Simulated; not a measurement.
# Cu2Sc2O4, r2SCAN +U: a self-consistent calculation at fixed positions

Program: an electronic-structure code (development build), plane waves with its own PAW datasets. The cell is a known structure type with other elements put in, at an estimated volume. It was generated, and needn't be a real material.

## Input

Lengths are in Å, energies in eV and positions fractional. Keys for the starting density, mixing and convergence are left out.

```yaml
crystal:
  lattice:
    - [1.52899228, 2.6482904, 0.0]
    - [-1.52899228, 2.6482904, 0.0]
    - [0.0, 0.0, 11.7157707]
  atoms:
    - { symbol: Cu, position: [0.3333, 0.3334, 0.25] }
    - { symbol: Cu, position: [0.6666, 0.6667, 0.75] }
    - { symbol: Sc, position: [0.0, 0.0, 0.0] }
    - { symbol: Sc, position: [0.0, 0.0, 0.5] }
    - { symbol: O, position: [0.3333, 0.3334, 0.0818] }
    - { symbol: O, position: [0.6666, 0.6667, 0.5818] }
    - { symbol: O, position: [0.3333, 0.3334, 0.4182] }
    - { symbol: O, position: [0.6667, 0.6667, 0.9182] }
kpoints:
  mp_grid: { grid: [7, 7, 2], shift: [0.0, 0.0, 0.5] }
magnetization:
  spin_polarized: false
scf:
  occupations: { method: fermi_dirac }
hamiltonian:
  pseudopotentials: { kind: paw }
  xc: r2scan
  hubbard:
    projectors: all-electron-ortho-atomic
    sites: [{ species: Cu, l: d, u_eff: 2.78 }]
basis:
  ecutwfc: 500
```

## Result

- Free energy: -19826.2991 eV per cell, -2478.2874 eV per atom (its zero depends on the PAW datasets)
- Energy extrapolated to zero smearing: -19826.2991 eV per cell
- Valence electrons: 84
- k-points at the start of the run: 49
- Spin: not polarised

Electrons near each atom are the smooth valence density's integral over a sphere (radii in Å: Cu 1.40, Sc 1.40, O 0.95). The spheres may overlap, only waves up to 11 Å⁻¹ are summed, and the values aren't ionic charges.

| Atom | Electrons |
|---|---|
| Cu 1 | 18.48 |
| Cu 2 | 18.48 |
| Sc 3 | 10.63 |
| Sc 4 | 10.63 |
| O 5 | 5.84 |
| O 6 | 5.84 |
| O 7 | 5.84 |
| O 8 | 5.84 |

Eigenvalues of the Hubbard occupation matrices (for one spin):

- Cu 1 3d: 0.89 1.00 1.00 1.00 1.00
- Cu 2 3d: 0.89 1.00 1.00 1.00 1.00

Long-wave Fourier components of the smooth valence density, as its integral over the cell times exp(-iG·r), in electrons:

| h k l | d, Å | Re | Im |
|---|---|---|---|
| 0 0 2 | 5.858 | -5.02 | 0.00 |
| 0 0 4 | 2.929 | 33.0 | 0.00 |
| 0 1 0 | 2.648 | -10.8 | 0.01 |
| 1 0 0 | 2.648 | -10.8 | -0.01 |
| 1 1 0 | 2.648 | -10.8 | 0.00 |
| 0 1 1 | 2.583 | -30.3 | 0.01 |
| 0 1 -1 | 2.583 | 30.3 | -0.01 |
| 1 0 1 | 2.583 | -30.3 | -0.01 |
| 1 0 -1 | 2.583 | 30.3 | 0.01 |
| 1 1 1 | 2.583 | 30.3 | 0.00 |
| 1 1 -1 | 2.583 | -30.4 | 0.00 |
| 0 1 2 | 2.413 | 19.4 | 0.00 |
| 0 1 -2 | 2.413 | 19.4 | 0.00 |
| 1 0 2 | 2.413 | 19.4 | 0.01 |

This state isn't known to be the ground state.
